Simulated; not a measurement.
# S8SnMo6, r2SCAN: a self-consistent calculation at fixed positions

Program: an electronic-structure code (development build), plane waves with its own PAW datasets. The cell is strained, with displaced atoms. It was generated, and needn't be a real material.

## Input

Lengths are in Å, energies in eV and positions fractional. Keys for the starting density, mixing and convergence are left out.

```yaml
crystal:
  lattice:
    - [6.219745, 0.034707, -0.015288]
    - [0.067278, 6.289752, 0.017571]
    - [0.017465, 0.050596, 6.386312]
  atoms:
    - { symbol: S, position: [0.371601, 0.112021, 0.75911] }
    - { symbol: S, position: [0.730454, 0.383835, 0.124239] }
    - { symbol: S, position: [0.113473, 0.747362, 0.393432] }
    - { symbol: S, position: [0.620041, 0.869862, 0.248393] }
    - { symbol: S, position: [0.2388, 0.646589, 0.876535] }
    - { symbol: S, position: [0.863186, 0.260297, 0.635797] }
    - { symbol: S, position: [0.236418, 0.249536, 0.241198] }
    - { symbol: S, position: [0.775325, 0.776192, 0.757039] }
    - { symbol: Sn, position: [0.00851, 0.001913, 6.6e-05] }
    - { symbol: Mo, position: [0.216906, 0.419705, 0.531647] }
    - { symbol: Mo, position: [0.575862, 0.20244, 0.417996] }
    - { symbol: Mo, position: [0.426727, 0.550744, 0.234901] }
    - { symbol: Mo, position: [0.768264, 0.597959, 0.439471] }
    - { symbol: Mo, position: [0.430601, 0.765451, 0.602782] }
    - { symbol: Mo, position: [0.561144, 0.441882, 0.787611] }
kpoints:
  mp_grid: { grid: [3, 3, 3], shift: [0.0, 0.0, 0.5] }
magnetization:
  spin_polarized: false
scf:
  occupations: { method: gaussian, width: 0.0166 }
  lower_state_search: "off"
hamiltonian:
  pseudopotentials: { kind: paw }
  xc: r2scan
basis:
  ecutwfc: 500
```

## Result

- Free energy: -43098.5078 eV per cell, -2873.2339 eV per atom (its zero depends on the PAW datasets)
- Energy extrapolated to zero smearing: -43098.5067 eV per cell
- Valence electrons: 146
- k-points at the start of the run: 14
- Spin: not polarised

Electrons near each atom are the smooth valence density's integral over a sphere (radii in Å: S 1.32, Sn 1.40, Mo 1.40). The spheres may overlap, only waves up to 11 Å⁻¹ are summed, and the values aren't ionic charges.

| Atom | Electrons |
|---|---|
| S 1 | 5.57 |
| S 2 | 5.78 |
| S 3 | 5.74 |
| S 4 | 5.75 |
| S 5 | 5.67 |
| S 6 | 5.68 |
| S 7 | 5.93 |
| S 8 | 5.66 |
| Sn 9 | 12.10 |
| Mo 10 | 13.37 |
| Mo 11 | 13.13 |
| Mo 12 | 13.49 |
| Mo 13 | 13.34 |
| Mo 14 | 13.40 |
| Mo 15 | 13.14 |

Long-wave Fourier components of the smooth valence density, as the integral over the cell of the density times exp(-iG·r), in electrons:

| h k l | d, Å | Re | Im |
|---|---|---|---|
| 0 0 1 | 6.386 | -26.5 | -0.44 |
| 0 1 0 | 6.289 | -25.5 | 1.95 |
| 1 0 0 | 6.219 | -26.8 | -0.59 |
| 0 1 1 | 4.505 | 15.2 | 0.84 |
| 1 1 0 | 4.458 | 18.4 | 1.70 |
| 0 1 -1 | 4.457 | 19.6 | -3.39 |
| 1 0 1 | 4.456 | 17.1 | -0.60 |
| 1 0 -1 | 4.455 | 13.6 | -0.36 |
| 1 -1 0 | 4.386 | 17.3 | 0.85 |
| 1 1 1 | 3.669 | 25.9 | 0.23 |
| 1 1 -1 | 3.643 | 13.3 | -5.04 |
| 1 -1 -1 | 3.628 | 13.8 | -0.91 |
| 1 -1 1 | 3.603 | 14.6 | -5.36 |
| 0 0 2 | 3.193 | 1.95 | 4.04 |

This state isn't known to be the ground state.
